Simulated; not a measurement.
# PrMn2F2, PBE: a self-consistent calculation at fixed positions

Program: an electronic-structure code (development build), plane waves with its own PAW datasets. The cell is a known structure type with other elements put in, then strained and with its atoms displaced. It was generated, and needn't be a real material.

## Input

Lengths are in Å, energies in eV and positions fractional. Keys for the starting density, mixing and convergence are left out.

```yaml
crystal:
  lattice:
    - [-0.004552, 3.748243, -0.068753]
    - [3.894782, -0.004552, 0.048629]
    - [1.881283, 1.962093, -4.91912]
  atoms:
    - { symbol: Pr, position: [0.99266, 0.000632, 0.009513] }
    - { symbol: Mn, position: [0.744506, 0.29121, 0.482325] }
    - { symbol: Mn, position: [0.224403, 0.70828, 0.516524] }
    - { symbol: F, position: [0.375332, 0.377767, 0.241062] }
    - { symbol: F, position: [0.632603, 0.624495, 0.768579] }
kpoints:
  mp_grid: { grid: [5, 5, 4], shift: [0.0, 0.5, 0.5] }
magnetization:
  spin_polarized: false
scf:
  occupations: { method: fermi_dirac }
  lower_state_search: "off"
hamiltonian:
  pseudopotentials: { kind: paw }
  xc: pbe
basis:
  ecutwfc: 420
```

## Result

- Free energy: -16344.9273 eV per cell, -3268.9855 eV per atom (its zero depends on the PAW datasets)
- Energy extrapolated to zero smearing: -16344.6733 eV per cell
- Valence electrons: 57
- k-points at the start of the run: 50
- Spin: not polarised

Electrons near each atom are the smooth valence density's integral over a sphere (radii in Å: Pr 1.40, Mn 1.40, F 0.96). The spheres may overlap, only waves up to 11 Å⁻¹ are summed, and the values aren't ionic charges.

| Atom | Electrons |
|---|---|
| Pr 1 | 10.48 |
| Mn 2 | 14.43 |
| Mn 3 | 14.45 |
| F 4 | 6.67 |
| F 5 | 6.67 |

Long-wave Fourier components of the smooth valence density, as its integral over the cell times exp(-iG·r), in electrons:

| h k l | d, Å | Re | Im |
|---|---|---|---|
| 0 0 1 | 4.905 | -15.5 | -0.67 |
| 0 1 0 | 3.651 | -7.20 | 0.04 |
| 0 1 1 | 3.588 | 1.76 | -0.12 |
| 1 0 1 | 3.543 | -1.02 | 0.48 |
| 1 0 0 | 3.458 | 0.24 | 0.66 |
| 1 -1 0 | 2.702 | -3.92 | -1.77 |
| 1 1 1 | 2.697 | -3.87 | -2.67 |
| 0 1 -1 | 2.536 | 17.0 | 0.38 |
| 1 0 2 | 2.510 | 6.55 | -1.04 |
| 0 1 2 | 2.474 | 8.50 | -0.87 |
| 0 0 2 | 2.453 | 12.0 | 0.23 |
| 1 0 -1 | 2.420 | 6.86 | 0.19 |
| 1 -1 1 | 2.412 | 21.9 | 1.63 |
| 1 1 2 | 2.373 | 22.9 | 1.43 |

This state isn't known to be the ground state.
